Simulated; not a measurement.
# BaTiO3, PBE with spin-orbit coupling: a self-consistent calculation at fixed positions

Program: an electronic-structure code (development build), plane waves with its own PAW datasets. The cell matches entry 2100862 of the Crystallography Open Database, at 0.966 times its volume per atom.

## Input

Lengths are in Å, energies in eV and positions fractional. Keys for the starting density, mixing and convergence are left out.

```yaml
crystal:
  lattice:
    - [3.95964206, 0.0, 0.0]
    - [0.0, 3.95964206, 0.0]
    - [0.0, 0.0, 3.95964206]
  atoms:
    - { symbol: Ba, position: [0.5, 0.5, 0.5] }
    - { symbol: Ti, position: [0.0, 0.0, 0.0], spin: 1, spin_axis: [0.0, 0.0, 1.0] }
    - { symbol: O, position: [0.5, 0.0, 0.0] }
    - { symbol: O, position: [0.0, 0.5, 0.0] }
    - { symbol: O, position: [0.0, 0.0, 0.5] }
kpoints:
  mp_grid: { grid: [5, 5, 5], shift: [0.0, 0.0, 0.0] }
magnetization:
  noncollinear: true
  spin_orbit: true
scf:
  occupations: { method: fermi_dirac }
hamiltonian:
  pseudopotentials: { kind: paw_fr }
  xc: pbe
basis:
  ecutwfc: 420
```

## Result

- Free energy: -10164.3282 eV per cell, -2032.8656 eV per atom (its zero depends on the PAW datasets)
- Energy extrapolated to zero smearing: -10164.3282 eV per cell
- Valence electrons: 40
- k-points at the start of the run: 18
- Spin: spinor wavefunctions, with every site's spin moment under 0.01 μB

Electrons near each atom are the smooth valence density's integral over a sphere (radii in Å: Ba 1.40, Ti 1.40, O 0.95). The spheres may overlap, only waves up to 11 Å⁻¹ are summed, and the values aren't ionic charges.

| Atom | Electrons |
|---|---|
| Ba 1 | 7.47 |
| Ti 2 | 11.86 |
| O 3 | 5.73 |
| O 4 | 5.73 |
| O 5 | 5.73 |

Long-wave Fourier components of the smooth valence density, as its integral over the cell times exp(-iG·r), in electrons:

| h k l | d, Å | Re | Im |
|---|---|---|---|
| 0 0 1 | 3.960 | 8.51 | 0.00 |
| 0 1 0 | 3.960 | 8.51 | 0.00 |
| 1 0 0 | 3.960 | 8.51 | 0.00 |
| 0 1 1 | 2.800 | 5.46 | 0.00 |
| 0 1 -1 | 2.800 | 5.46 | 0.00 |
| 1 0 1 | 2.800 | 5.46 | 0.00 |
| 1 0 -1 | 2.800 | 5.46 | 0.00 |
| 1 1 0 | 2.800 | 5.46 | 0.00 |
| 1 -1 0 | 2.800 | 5.46 | 0.00 |
| 1 1 1 | 2.286 | -6.93 | 0.00 |
| 1 1 -1 | 2.286 | -6.93 | 0.00 |
| 1 -1 1 | 2.286 | -6.93 | 0.00 |
| 1 -1 -1 | 2.286 | -6.93 | 0.00 |
| 0 0 2 | 1.980 | 14.6 | 0.00 |

This state isn't known to be the ground state.
